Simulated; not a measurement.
# Cu2Ge2Ce2, a composed functional: a self-consistent calculation at fixed positions

Program: an electronic-structure code (development build), plane waves with its own PAW datasets. The cell matches entry 1533361 of the Crystallography Open Database, at 1.046 times its volume per atom.

## Input

Lengths are in Å, energies in eV and positions fractional. Keys for the starting density, mixing and convergence are left out.

```yaml
crystal:
  lattice:
    - [4.36704855, 0.0, 0.0]
    - [-2.18352427, 3.78197368, 0.0]
    - [0.0, 0.0, 8.03873953]
  atoms:
    - { symbol: Cu, position: [0.3333, 0.6667, 0.25], spin: 1.0 }
    - { symbol: Cu, position: [0.6666, 0.3333, 0.75], spin: 1.0 }
    - { symbol: Ge, position: [0.3333, 0.6667, 0.75], spin: 0.0 }
    - { symbol: Ge, position: [0.6666, 0.3333, 0.25], spin: 0.0 }
    - { symbol: Ce, position: [0.0, 0.0, 0.0], spin: 1.0 }
    - { symbol: Ce, position: [0.0, 0.0, 0.5], spin: 1.0 }
kpoints:
  mp_grid: { grid: [5, 5, 3], shift: [0, 0, 0] }
magnetization:
  spin_polarized: true
scf:
  occupations: { method: fermi_dirac, width: 0.0279 }
hamiltonian:
  pseudopotentials: { kind: paw }
  xc:
    exchange: hjs_pbesol
    correlation: pbesol
    exx: { coeff: 0.19, omega: 0.177 }
basis:
  ecutwfc: 420
```

## Result

- Free energy: -34733.4145 eV per cell, -5788.9024 eV per atom (its zero depends on the PAW datasets)
- Energy extrapolated to zero smearing: -34733.4118 eV per cell
- Valence electrons: 90
- k-points at the start of the run: 18
- Spin: collinear
- Total spin moment of the cell: about 2.2 μB

Electrons near each atom are the smooth valence density's integral over a sphere (radii in Å: Cu 1.40, Ge 1.40, Ce 1.40). The spheres may overlap, only waves up to 11 Å⁻¹ are summed, and the values aren't ionic charges. The spin moments are the program's own, from other spheres that don't overlap.

| Atom | Electrons | Spin moment, μB |
|---|---|---|
| Cu 1 | 18.60 | 0.01 |
| Cu 2 | 18.60 | 0.01 |
| Ge 3 | 13.08 | -0.01 |
| Ge 4 | 13.08 | -0.01 |
| Ce 5 | 9.26 | 1.01 |
| Ce 6 | 9.26 | 1.01 |

Long-wave Fourier components of the smooth valence density, as its integral over the cell times exp(-iG·r), in electrons:

| h k l | d, Å | Re | Im |
|---|---|---|---|
| 0 0 2 | 4.019 | -41.5 | 0.00 |
| 1 0 0 | 3.782 | -14.4 | -0.01 |
| 1 -1 0 | 3.782 | -14.4 | -0.01 |
| 0 1 0 | 3.782 | -14.4 | 0.00 |
| 1 0 1 | 3.422 | -8.59 | 0.00 |
| 1 0 -1 | 3.422 | 8.59 | 0.00 |
| 1 -1 1 | 3.422 | 8.59 | 0.00 |
| 1 -1 -1 | 3.422 | -8.59 | 0.00 |
| 0 1 1 | 3.422 | 8.60 | 0.00 |
| 0 1 -1 | 3.422 | -8.60 | 0.00 |
| 1 0 2 | 2.754 | 31.0 | 0.01 |
| 1 0 -2 | 2.754 | 31.0 | 0.01 |
| 1 -1 2 | 2.754 | 31.0 | 0.01 |
| 1 -1 -2 | 2.754 | 31.0 | 0.01 |

This state isn't known to be the ground state. An open f shell has many self-consistent states, and a run often ends in a higher one.
